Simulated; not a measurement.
# Rh3In3La3, PBE0: a self-consistent calculation at fixed positions

Program: an electronic-structure code (development build), plane waves with its own PAW datasets. The cell is a known structure type with other elements put in, at an estimated volume. It was generated, and needn't be a real material.

## Input

Lengths are in Å, energies in eV and positions fractional. Keys for the starting density, mixing and convergence are left out.

```yaml
crystal:
  lattice:
    - [3.780939, 6.548779, 0.0]
    - [-3.780939, 6.548779, 0.0]
    - [0.0, 0.0, 3.911248]
  atoms:
    - { symbol: Rh, position: [0.0, 0.0, 0.5] }
    - { symbol: In, position: [0.245, 0.755, 0.0] }
    - { symbol: In, position: [0.755, 0.0, 0.0] }
    - { symbol: In, position: [0.0, 0.245, 0.0] }
    - { symbol: La, position: [0.585, 0.415, 0.5] }
    - { symbol: La, position: [0.415, 0.0, 0.5] }
    - { symbol: La, position: [0.0, 0.585, 0.5] }
    - { symbol: Rh, position: [0.3333, 0.3334, 0.0] }
    - { symbol: Rh, position: [0.6667, 0.6666, 0.0] }
kpoints:
  mp_grid: { grid: [2, 2, 3], shift: [0, 0, 0] }
magnetization:
  spin_polarized: false
scf:
  occupations: { method: fermi_dirac }
hamiltonian:
  pseudopotentials: { kind: paw }
  xc: pbe0
basis:
  ecutwfc: 420
```

## Result

The hybrid ran on the mesh above. Its free energy and density were then corrected to a 3×3×5 mesh, by adding the change that a PBE run showed between the two meshes.

- Free energy: -54783.0730 eV per cell, -6087.0081 eV per atom (its zero depends on the PAW datasets)
- Valence electrons: 123
- k-points at the start of the run: 6
- Spin: not polarised

Electrons near each atom are the smooth valence density's integral over a sphere (radii in Å: Rh 1.40, In 1.40, La 1.40). The spheres may overlap, only waves up to 11 Å⁻¹ are summed, and the values aren't ionic charges.

| Atom | Electrons |
|---|---|
| Rh 1 | 16.50 |
| In 2 | 11.67 |
| In 3 | 11.67 |
| In 4 | 11.67 |
| La 5 | 8.28 |
| La 6 | 8.28 |
| La 7 | 8.28 |
| Rh 8 | 16.41 |
| Rh 9 | 16.41 |

Long-wave Fourier components of the smooth valence density, as its integral over the cell times exp(-iG·r), in electrons:

| h k l | d, Å | Re | Im |
|---|---|---|---|
| 1 1 0 | 6.549 | 5.89 | 0.00 |
| 1 0 0 | 6.549 | 5.89 | 0.00 |
| 0 1 0 | 6.549 | 5.88 | 0.00 |
| 0 0 1 | 3.911 | 23.3 | 0.00 |
| 2 1 0 | 3.781 | 22.7 | -6.93 |
| 1 2 0 | 3.781 | 22.7 | 6.93 |
| 1 -1 0 | 3.781 | 22.7 | 6.93 |
| 1 0 1 | 3.358 | -11.4 | 0.00 |
| 1 0 -1 | 3.358 | -11.4 | 0.00 |
| 1 1 1 | 3.358 | -11.4 | 0.00 |
| 1 1 -1 | 3.358 | -11.4 | 0.00 |
| 0 1 1 | 3.358 | -11.4 | 0.00 |
| 0 1 -1 | 3.358 | -11.4 | 0.00 |
| 2 2 0 | 3.274 | 0.89 | 0.00 |

This state isn't known to be the ground state.
